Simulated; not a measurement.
# SnAuMn, a composed functional: a self-consistent calculation at fixed positions

Program: an electronic-structure code (development build), plane waves with its own PAW datasets. The cell is a known structure type with other elements put in, at an estimated volume. It was generated, and needn't be a real material.

## Input

Lengths are in Å, energies in eV and positions fractional. Keys for the starting density, mixing and convergence are left out.

```yaml
crystal:
  lattice:
    - [0.0, 3.189003, 3.189003]
    - [3.189003, 0.0, 3.189003]
    - [3.189003, 3.189003, 0.0]
  atoms:
    - { symbol: Sn, position: [0.0, 0.0, 0.0] }
    - { symbol: Au, position: [0.25, 0.25, 0.25] }
    - { symbol: Mn, position: [0.5, 0.5, 0.5] }
kpoints:
  mp_grid: { grid: [5, 5, 5], shift: [0.0, 0.0, 0.0] }
magnetization:
  spin_polarized: false
scf:
  occupations: { method: fermi_dirac, width: 0.1416 }
  lower_state_search: "off"
hamiltonian:
  pseudopotentials: { kind: paw }
  xc: { exchange: { b88: 0.59, slater: 0.41 }, correlation: lyp }
basis:
  ecutwfc: 420
```

## Result

- Free energy: -22821.1221 eV per cell, -7607.0407 eV per atom (its zero depends on the PAW datasets)
- Energy extrapolated to zero smearing: -22820.8578 eV per cell
- Valence electrons: 48
- k-points at the start of the run: 10
- Spin: not polarised

Electrons near each atom are the smooth valence density's integral over a sphere (radii in Å: Sn 1.40, Au 1.40, Mn 1.40). The spheres may overlap, only waves up to 11 Å⁻¹ are summed, and the values aren't ionic charges.

| Atom | Electrons |
|---|---|
| Sn 1 | 12.27 |
| Au 2 | 18.00 |
| Mn 3 | 14.12 |

Long-wave Fourier components of the smooth valence density, as its integral over the cell times exp(-iG·r), in electrons:

| h k l | d, Å | Re | Im |
|---|---|---|---|
| 0 0 1 | 3.682 | -2.09 | -13.6 |
| 0 1 0 | 3.682 | -2.09 | -13.6 |
| 1 0 0 | 3.682 | -2.09 | -13.6 |
| 1 1 1 | 3.682 | -2.09 | 13.6 |
| 0 1 1 | 3.189 | 7.00 | 0.00 |
| 1 0 1 | 3.189 | 7.00 | 0.00 |
| 1 1 0 | 3.189 | 7.00 | 0.00 |
| 0 1 -1 | 2.255 | 22.9 | 0.00 |
| 1 0 -1 | 2.255 | 22.9 | 0.00 |
| 1 1 2 | 2.255 | 22.9 | 0.00 |
| 1 2 1 | 2.255 | 22.9 | 0.00 |
| 1 -1 0 | 2.255 | 22.9 | 0.00 |
| 2 1 1 | 2.255 | 22.9 | 0.00 |
| 1 1 -1 | 1.923 | -2.31 | -6.45 |

This state isn't known to be the ground state.
